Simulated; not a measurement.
# RhTa, r2SCAN: a self-consistent calculation at fixed positions

Program: an electronic-structure code (development build), plane waves with its own PAW datasets. The cell is a known structure type with other elements put in, at an estimated volume. It was generated, and needn't be a real material.

## Input

Lengths are in Å, energies in eV and positions fractional. Keys for the starting density, mixing and convergence are left out.

```yaml
crystal:
  lattice:
    - [3.163238, 0.0, 0.0]
    - [0.0, 3.163238, 0.0]
    - [0.0, 0.0, 3.214371]
  atoms:
    - { symbol: Rh, position: [0.0, 0.0, 0.0] }
    - { symbol: Ta, position: [0.5, 0.5, 0.5] }
kpoints:
  mp_grid: { grid: [6, 6, 6], shift: [0.5, 0.5, 0.0] }
magnetization:
  spin_polarized: false
scf:
  occupations: { method: fermi_dirac, width: 0.1031 }
  lower_state_search: "off"
hamiltonian:
  pseudopotentials: { kind: paw }
  xc: r2scan
basis:
  ecutwfc: 500
```

## Result

- Free energy: -16360.1449 eV per cell, -8180.0724 eV per atom (its zero depends on the PAW datasets)
- Energy extrapolated to zero smearing: -16360.0912 eV per cell
- Valence electrons: 30
- k-points at the start of the run: 24
- Spin: not polarised

Electrons near each atom are the smooth valence density's integral over a sphere (radii in Å: Rh 1.40, Ta 1.40). The spheres may overlap, only waves up to 11 Å⁻¹ are summed, and the values aren't ionic charges.

| Atom | Electrons |
|---|---|
| Rh 1 | 16.53 |
| Ta 2 | 11.17 |

Long-wave Fourier components of the smooth valence density, as the integral over the cell of the density times exp(-iG·r), in electrons:

| h k l | d, Å | Re | Im |
|---|---|---|---|
| 0 0 1 | 3.214 | 4.29 | 0.00 |
| 0 1 0 | 3.163 | 4.29 | 0.00 |
| 1 0 0 | 3.163 | 4.29 | 0.00 |
| 0 1 1 | 2.255 | 12.2 | 0.00 |
| 0 1 -1 | 2.255 | 12.2 | 0.00 |
| 1 0 1 | 2.255 | 12.2 | 0.00 |
| 1 0 -1 | 2.255 | 12.2 | 0.00 |
| 1 1 0 | 2.237 | 12.0 | 0.00 |
| 1 -1 0 | 2.237 | 12.0 | 0.00 |
| 1 1 1 | 1.836 | 2.84 | 0.00 |
| 1 1 -1 | 1.836 | 2.84 | 0.00 |
| 1 -1 1 | 1.836 | 2.84 | 0.00 |
| 1 -1 -1 | 1.836 | 2.84 | 0.00 |
| 0 0 2 | 1.607 | 6.42 | 0.00 |

This state isn't known to be the ground state.
